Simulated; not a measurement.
# Mn4Cl8, PBE +U: a self-consistent calculation at fixed positions

Program: an electronic-structure code (development build), plane waves with its own PAW datasets. The cell is strained, with displaced atoms. It was generated, and needn't be a real material.

## Input

Lengths are in Å, energies in eV and positions fractional. Keys for the starting density, mixing and convergence are left out.

```yaml
crystal:
  lattice:
    - [5.543375, 3.132769, 0.155833]
    - [0.104192, 4.28084, 5.82279]
    - [3.925285, -2.202086, 5.933816]
  atoms:
    - { symbol: Mn, position: [0.0428, 0.032058, 0.967064], spin: 4.5 }
    - { symbol: Mn, position: [0.982524, 0.520986, 0.483405], spin: 4.5 }
    - { symbol: Mn, position: [0.490065, 0.265267, 0.731943], spin: -4.5 }
    - { symbol: Mn, position: [0.514892, 0.736714, 0.293379], spin: -4.5 }
    - { symbol: Cl, position: [0.226048, 0.114391, 0.648245] }
    - { symbol: Cl, position: [0.291188, 0.614475, 0.109886] }
    - { symbol: Cl, position: [0.735026, 0.380495, 0.346088] }
    - { symbol: Cl, position: [0.749383, 0.876528, 0.871494] }
    - { symbol: Cl, position: [0.23012, 0.115525, 0.130541] }
    - { symbol: Cl, position: [0.24773, 0.655523, 0.604035] }
    - { symbol: Cl, position: [0.742173, 0.3458, 0.886088] }
    - { symbol: Cl, position: [0.754093, 0.893781, 0.380264] }
kpoints:
  mp_grid: { grid: [3, 3, 3], shift: [0.5, 0.0, 0.5] }
magnetization:
  spin_polarized: true
scf:
  occupations: { method: fermi_dirac }
  lower_state_search: "off"
hamiltonian:
  pseudopotentials: { kind: paw }
  xc: pbe
  hubbard: { projectors: atomic, sites: [{ species: Mn, l: d, u_eff: 5.9 }] }
basis:
  ecutwfc: 420
```

## Result

- Free energy: -24237.7260 eV per cell, -2019.8105 eV per atom (its zero depends on the PAW datasets)
- Energy extrapolated to zero smearing: -24237.7260 eV per cell
- Valence electrons: 116
- k-points at the start of the run: 14
- Spin: collinear
- Total spin moment of the cell: about 0.0 μB

Electrons near each atom are the smooth valence density's integral over a sphere (radii in Å: Mn 1.40, Cl 1.28). The spheres may overlap, only waves up to 11 Å⁻¹ are summed, and the values aren't ionic charges. The spin moments are the program's own, from other spheres that don't overlap.

| Atom | Electrons | Spin moment, μB |
|---|---|---|
| Mn 1 | 14.12 | 4.18 |
| Mn 2 | 13.58 | 4.54 |
| Mn 3 | 13.64 | -4.59 |
| Mn 4 | 13.86 | -4.37 |
| Cl 5 | 6.35 | 0.02 |
| Cl 6 | 6.19 | 0.00 |
| Cl 7 | 6.24 | -0.02 |
| Cl 8 | 6.20 | 0.00 |
| Cl 9 | 6.28 | 0.01 |
| Cl 10 | 6.28 | -0.01 |
| Cl 11 | 6.26 | 0.01 |
| Cl 12 | 6.24 | 0.00 |

Long-wave Fourier components of the smooth valence density, as the integral over the cell of the density times exp(-iG·r), in electrons:

| h k l | d, Å | Re | Im |
|---|---|---|---|
| 0 0 1 | 6.403 | -3.87 | 1.22 |
| 0 1 0 | 6.235 | -0.13 | -0.92 |
| 1 0 0 | 5.885 | -1.01 | -1.34 |
| 0 1 1 | 5.819 | 50.4 | -2.45 |
| 1 1 1 | 5.263 | 0.08 | -2.00 |
| 1 0 1 | 4.889 | 6.67 | -2.25 |
| 1 1 0 | 4.783 | 3.52 | -6.52 |
| 1 0 -1 | 3.932 | -0.30 | -5.87 |
| 1 -1 0 | 3.908 | 5.08 | -2.41 |
| 0 1 -1 | 3.761 | -0.39 | -12.7 |
| 1 1 2 | 3.598 | 6.17 | -2.20 |
| 1 -1 -1 | 3.520 | 0.02 | -2.06 |
| 1 2 1 | 3.496 | -2.69 | -6.33 |
| 0 1 2 | 3.490 | -6.88 | 5.89 |

This state isn't known to be the ground state.
